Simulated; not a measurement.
# Bi2YIO4, BLYP: a self-consistent calculation at fixed positions

Program: an electronic-structure code (development build), plane waves with its own PAW datasets. The cell matches entry 1526549 of the Crystallography Open Database, at 1.042 times its volume per atom.

## Input

Lengths are in Å, energies in eV and positions fractional. Keys for the starting density, mixing and convergence are left out.

```yaml
crystal:
  lattice:
    - [3.950911, 0.0, 0.0]
    - [0.0, 3.950911, 0.0]
    - [0.0, 0.0, 9.682404]
  atoms:
    - { symbol: Bi, position: [0.5, 0.5, 0.7414] }
    - { symbol: Bi, position: [0.5, 0.5, 0.2586] }
    - { symbol: "Y", position: [0.0, 0.0, 0.0] }
    - { symbol: I, position: [0.0, 0.0, 0.5] }
    - { symbol: O, position: [0.5, 0.0, 0.858] }
    - { symbol: O, position: [0.0, 0.5, 0.858] }
    - { symbol: O, position: [0.5, 0.0, 0.142] }
    - { symbol: O, position: [0.0, 0.5, 0.142] }
kpoints:
  mp_grid: { grid: [5, 5, 2], shift: [0.5, 0.5, 0.0] }
magnetization:
  spin_polarized: false
scf:
  occupations: { method: fermi_dirac }
  lower_state_search: "off"
hamiltonian:
  pseudopotentials: { kind: paw }
  xc: blyp
basis:
  ecutwfc: 420
```

## Result

- Free energy: -38525.5980 eV per cell, -4815.6998 eV per atom (its zero depends on the PAW datasets)
- Energy extrapolated to zero smearing: -38525.5980 eV per cell
- Valence electrons: 82
- k-points at the start of the run: 12
- Spin: not polarised

Electrons near each atom are the smooth valence density's integral over a sphere (radii in Å: Bi 1.40, Y 1.40, I 1.40, O 0.95). The spheres may overlap, only waves up to 11 Å⁻¹ are summed, and the values aren't ionic charges.

| Atom | Electrons |
|---|---|
| Bi 1 | 12.68 |
| Bi 2 | 12.68 |
| Y 3 | 8.84 |
| I 4 | 15.15 |
| O 5 | 5.69 |
| O 6 | 5.69 |
| O 7 | 5.69 |
| O 8 | 5.69 |

Long-wave Fourier components of the smooth valence density, as the integral over the cell of the density times exp(-iG·r), in electrons:

| h k l | d, Å | Re | Im |
|---|---|---|---|
| 0 0 1 | 9.682 | 7.20 | 0.00 |
| 0 0 2 | 4.841 | -5.38 | 0.00 |
| 0 1 0 | 3.951 | -0.52 | 0.00 |
| 1 0 0 | 3.951 | -0.52 | 0.00 |
| 0 1 1 | 3.658 | -4.26 | 0.00 |
| 0 1 -1 | 3.658 | -4.26 | 0.00 |
| 1 0 1 | 3.658 | -4.26 | 0.00 |
| 1 0 -1 | 3.658 | -4.26 | 0.00 |
| 0 0 3 | 3.228 | -19.3 | 0.00 |
| 0 1 2 | 3.061 | 31.6 | 0.00 |
| 0 1 -2 | 3.061 | 31.6 | 0.00 |
| 1 0 2 | 3.061 | 31.6 | 0.00 |
| 1 0 -2 | 3.061 | 31.6 | 0.00 |
| 1 1 0 | 2.794 | 11.5 | 0.00 |

This state isn't known to be the ground state.
